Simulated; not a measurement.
# C2Cl2O4Pb2, RPBE: a self-consistent calculation at fixed positions

Program: an electronic-structure code (development build), plane waves with its own PAW datasets. The cell is strained, with displaced atoms. It was generated, and needn't be a real material.

## Input

Lengths are in Å, energies in eV and positions fractional. Keys for the starting density, mixing and convergence are left out.

```yaml
crystal:
  lattice:
    - [3.163957, 3.088355, 0.048705]
    - [2.879038, -2.800053, -0.026971]
    - [0.839523, -0.079235, -9.804954]
  atoms:
    - { symbol: C, position: [0.629947, 0.388738, 0.50444] }
    - { symbol: C, position: [0.375932, 0.635829, 0.49996] }
    - { symbol: Cl, position: [0.277395, 0.289409, 0.884318] }
    - { symbol: Cl, position: [0.731586, 0.720331, 0.117686] }
    - { symbol: O, position: [0.792003, 0.332367, 0.615445] }
    - { symbol: O, position: [0.68116, 0.212662, 0.393545] }
    - { symbol: O, position: [0.214222, 0.674466, 0.389442] }
    - { symbol: O, position: [0.323092, 0.789829, 0.620736] }
    - { symbol: Pb, position: [0.77275, 0.76874, 0.780793] }
    - { symbol: Pb, position: [0.249598, 0.210085, 0.222482] }
kpoints:
  mp_grid: { grid: [4, 5, 2], shift: [0.0, 0.5, 0.0] }
magnetization:
  spin_polarized: false
scf:
  occupations: { method: gaussian, width: 0.0495 }
  lower_state_search: "off"
hamiltonian:
  pseudopotentials: { kind: paw }
  xc: rpbe
basis:
  ecutwfc: 420
```

## Result

- Free energy: -28792.4244 eV per cell, -2879.2424 eV per atom (its zero depends on the PAW datasets)
- Energy extrapolated to zero smearing: -28792.4244 eV per cell
- Valence electrons: 74
- k-points at the start of the run: 22
- Spin: not polarised

Electrons near each atom are the smooth valence density's integral over a sphere (radii in Å: C 1.06, Cl 1.28, O 0.95, Pb 1.40). The spheres may overlap, only waves up to 11 Å⁻¹ are summed, and the values aren't ionic charges.

| Atom | Electrons |
|---|---|
| C 1 | 5.03 |
| C 2 | 4.95 |
| Cl 3 | 6.20 |
| Cl 4 | 6.20 |
| O 5 | 5.83 |
| O 6 | 5.79 |
| O 7 | 5.84 |
| O 8 | 5.74 |
| Pb 9 | 11.72 |
| Pb 10 | 11.70 |

Long-wave Fourier components of the smooth valence density, as its integral over the cell times exp(-iG·r), in electrons:

| h k l | d, Å | Re | Im |
|---|---|---|---|
| 0 0 1 | 9.806 | -10.6 | 0.55 |
| 0 0 2 | 4.903 | -9.25 | 0.04 |
| 1 0 0 | 4.416 | -6.04 | 0.04 |
| 1 0 1 | 4.093 | -8.04 | 0.90 |
| 0 1 0 | 4.004 | -4.88 | 0.67 |
| 1 0 -1 | 3.964 | 16.7 | -1.08 |
| 0 1 1 | 3.805 | -7.40 | -1.35 |
| 0 1 -1 | 3.617 | 16.1 | 1.46 |
| 1 0 2 | 3.353 | -1.81 | 0.91 |
| 0 0 3 | 3.268 | -7.52 | -0.37 |
| 0 1 2 | 3.218 | -3.76 | -0.80 |
| 1 0 -2 | 3.214 | -7.17 | 0.35 |
| 1 1 0 | 3.001 | -3.33 | -0.36 |
| 0 1 -2 | 2.997 | -8.23 | -0.10 |

This state isn't known to be the ground state.
